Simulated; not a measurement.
# Co2O3H2, PBE: a self-consistent calculation at fixed positions

Program: an electronic-structure code (development build), plane waves with its own PAW datasets. The cell is a crystal's, with a point defect. It was generated, and needn't be a real material.

## Input

Lengths are in Å, energies in eV and positions fractional. Keys for the starting density, mixing and convergence are left out.

```yaml
crystal:
  lattice:
    - [1.400695, 2.434199, 0.002124]
    - [-1.40487, 2.436609, 0.009412]
    - [-0.022477, 0.02054, 8.61364]
  atoms:
    - { symbol: Co, position: [0.006404, 0.969636, 0.986954] }
    - { symbol: Co, position: [0.997647, 0.947853, 0.512862] }
    - { symbol: O, position: [0.298225, 0.357322, 0.100049] }
    - { symbol: O, position: [0.687981, 0.66913, 0.599733] }
    - { symbol: O, position: [0.367295, 0.30012, 0.404499] }
    - { symbol: H, position: [0.320605, 0.377175, 0.257299] }
    - { symbol: H, position: [0.681993, 0.647596, 0.753932] }
kpoints:
  mp_grid: { grid: [7, 7, 2], shift: [0.5, 0.5, 0.5] }
magnetization:
  spin_polarized: true
scf:
  occupations: { method: fermi_dirac, width: 0.0233 }
hamiltonian:
  pseudopotentials: { kind: paw }
  xc: pbe
basis:
  ecutwfc: 420
```

## Result

- Free energy: -11981.7269 eV per cell, -1711.6753 eV per atom (its zero depends on the PAW datasets)
- Energy extrapolated to zero smearing: -11981.7269 eV per cell
- Valence electrons: 54
- k-points at the start of the run: 49
- Spin: collinear, with every site's spin moment under 0.01 μB

Electrons near each atom are the smooth valence density's integral over a sphere (radii in Å: Co 1.39, O 0.95, H 0.66). The spheres may overlap, only waves up to 11 Å⁻¹ are summed, and the values aren't ionic charges.

| Atom | Electrons |
|---|---|
| Co 1 | 17.13 |
| Co 2 | 19.17 |
| O 3 | 5.72 |
| O 4 | 5.93 |
| O 5 | 5.82 |
| H 6 | 0.64 |
| H 7 | 0.53 |

Long-wave Fourier components of the smooth valence density, as its integral over the cell times exp(-iG·r), in electrons:

| h k l | d, Å | Re | Im |
|---|---|---|---|
| 0 0 1 | 8.614 | -4.75 | -0.61 |
| 0 0 2 | 4.307 | 32.0 | -4.78 |
| 0 0 3 | 2.871 | 0.93 | 1.69 |
| 1 1 0 | 2.435 | 14.8 | 8.83 |
| 0 1 0 | 2.433 | 15.5 | 2.53 |
| 1 0 0 | 2.429 | 16.7 | -3.14 |
| 1 1 1 | 2.346 | 7.67 | 2.54 |
| 0 1 1 | 2.345 | -5.63 | -0.72 |
| 1 1 -1 | 2.341 | -3.34 | -2.42 |
| 1 0 -1 | 2.339 | 8.41 | -6.77 |
| 0 1 -1 | 2.337 | 7.43 | -6.00 |
| 1 0 1 | 2.337 | -3.98 | -0.87 |
| 0 0 4 | 2.153 | 12.1 | -1.77 |
| 0 1 2 | 2.124 | 21.5 | 6.57 |

This state isn't known to be the ground state.
